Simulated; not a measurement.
# O15S4Li4K4, a composed functional: a self-consistent calculation at fixed positions

Program: an electronic-structure code (development build), plane waves with its own PAW datasets. The cell is a crystal's, with a point defect. It was generated, and needn't be a real material.

## Input

Lengths are in Å, energies in eV and positions fractional. Keys for the starting density, mixing and convergence are left out.

```yaml
crystal:
  lattice:
    - [7.518508, 4.455515, -0.169335]
    - [-2.409722, 4.288464, 0.073755]
    - [-0.204084, 0.025171, 8.669412]
  atoms:
    - { symbol: O, position: [0.802486, 0.133413, 0.951355] }
    - { symbol: O, position: [0.328062, 0.274187, 0.451119] }
    - { symbol: O, position: [0.826644, 0.77059, 0.450582] }
    - { symbol: O, position: [0.033069, 0.626557, 0.961061] }
    - { symbol: O, position: [0.526938, 0.12442, 0.948296] }
    - { symbol: O, position: [0.200267, 0.867828, 0.453083] }
    - { symbol: O, position: [0.70005, 0.368984, 0.452431] }
    - { symbol: O, position: [0.173251, 0.234543, 0.957658] }
    - { symbol: O, position: [0.676392, 0.720654, 0.957926] }
    - { symbol: O, position: [0.467843, 0.876722, 0.451659] }
    - { symbol: O, position: [0.974898, 0.380808, 0.460767] }
    - { symbol: S, position: [0.162478, 0.498, 0.90902] }
    - { symbol: S, position: [0.668663, 0.992427, 0.910697] }
    - { symbol: S, position: [0.335688, 0.994846, 0.394742] }
    - { symbol: S, position: [0.831961, 0.496488, 0.394401] }
    - { symbol: Li, position: [0.169157, 0.498181, 0.513393] }
    - { symbol: Li, position: [0.66642, 0.996442, 0.509063] }
    - { symbol: Li, position: [0.33756, 0.00772, 0.017449] }
    - { symbol: Li, position: [0.834906, 0.501681, 0.016284] }
    - { symbol: K, position: [0.003587, 0.001828, 0.190165] }
    - { symbol: K, position: [0.50053, 0.499041, 0.194591] }
    - { symbol: K, position: [0.009292, 0.998648, 0.697051] }
    - { symbol: K, position: [0.497205, 0.506814, 0.688525] }
    - { symbol: O, position: [0.167883, 0.498227, 0.728881] }
    - { symbol: O, position: [0.663227, 0.000989, 0.737169] }
    - { symbol: O, position: [0.339541, 0.005372, 0.227103] }
    - { symbol: O, position: [0.830512, 0.500364, 0.227741] }
kpoints:
  mp_grid: { grid: [2, 4, 2], shift: [0.5, 0.0, 0.5] }
magnetization:
  spin_polarized: false
scf:
  occupations: { method: fermi_dirac }
  lower_state_search: "off"
hamiltonian:
  pseudopotentials: { kind: paw }
  xc: { exchange: r2scan, correlation: pbe }
basis:
  ecutwfc: 500
```

## Result

- Free energy: -19155.5328 eV per cell, -709.4642 eV per atom (its zero depends on the PAW datasets)
- Energy extrapolated to zero smearing: -19155.5328 eV per cell
- Valence electrons: 162
- k-points at the start of the run: 8
- Spin: not polarised

Electrons near each atom are the smooth valence density's integral over a sphere (radii in Å: O 0.95, S 1.32, Li 1.40, K 1.40). The spheres may overlap, only waves up to 11 Å⁻¹ are summed, and the values aren't ionic charges.

| Atom | Electrons |
|---|---|
| O 1 | 6.12 |
| O 2 | 6.05 |
| O 3 | 6.08 |
| O 4 | 6.16 |
| O 5 | 6.08 |
| O 6 | 6.06 |
| O 7 | 6.10 |
| O 8 | 6.22 |
| O 9 | 6.17 |
| O 10 | 6.23 |
| O 11 | 6.06 |
| S 12 | 9.85 |
| S 13 | 11.16 |
| S 14 | 11.22 |
| S 15 | 10.95 |
| Li 16 | 4.14 |
| Li 17 | 3.82 |
| Li 18 | 3.82 |
| Li 19 | 4.21 |
| K 20 | 7.85 |
| K 21 | 7.84 |
| K 22 | 7.84 |
| K 23 | 7.84 |
| O 24 | 5.92 |
| O 25 | 6.01 |
| O 26 | 6.07 |
| O 27 | 6.08 |

Long-wave Fourier components of the smooth valence density, as its integral over the cell times exp(-iG·r), in electrons:

| h k l | d, Å | Re | Im |
|---|---|---|---|
| 1 0 0 | 8.732 | 1.61 | 4.47 |
| 0 0 1 | 8.662 | -4.55 | -2.81 |
| 1 0 -1 | 6.272 | 3.43 | 4.57 |
| 1 0 1 | 6.034 | 1.50 | 6.49 |
| 0 1 0 | 4.916 | 2.77 | -3.81 |
| 2 0 0 | 4.366 | -1.11 | -3.87 |
| 0 1 1 | 4.332 | 4.96 | -2.73 |
| 0 0 2 | 4.331 | 22.6 | 21.4 |
| 1 1 0 | 4.328 | -11.7 | -2.35 |
| 1 -1 0 | 4.241 | -1.47 | -4.71 |
| 0 1 -1 | 4.222 | 2.65 | -5.01 |
| 2 0 -1 | 3.961 | -26.2 | -15.8 |
| 1 0 -2 | 3.941 | 5.93 | 3.90 |
| 1 1 1 | 3.883 | -32.5 | 9.95 |

This state isn't known to be the ground state.
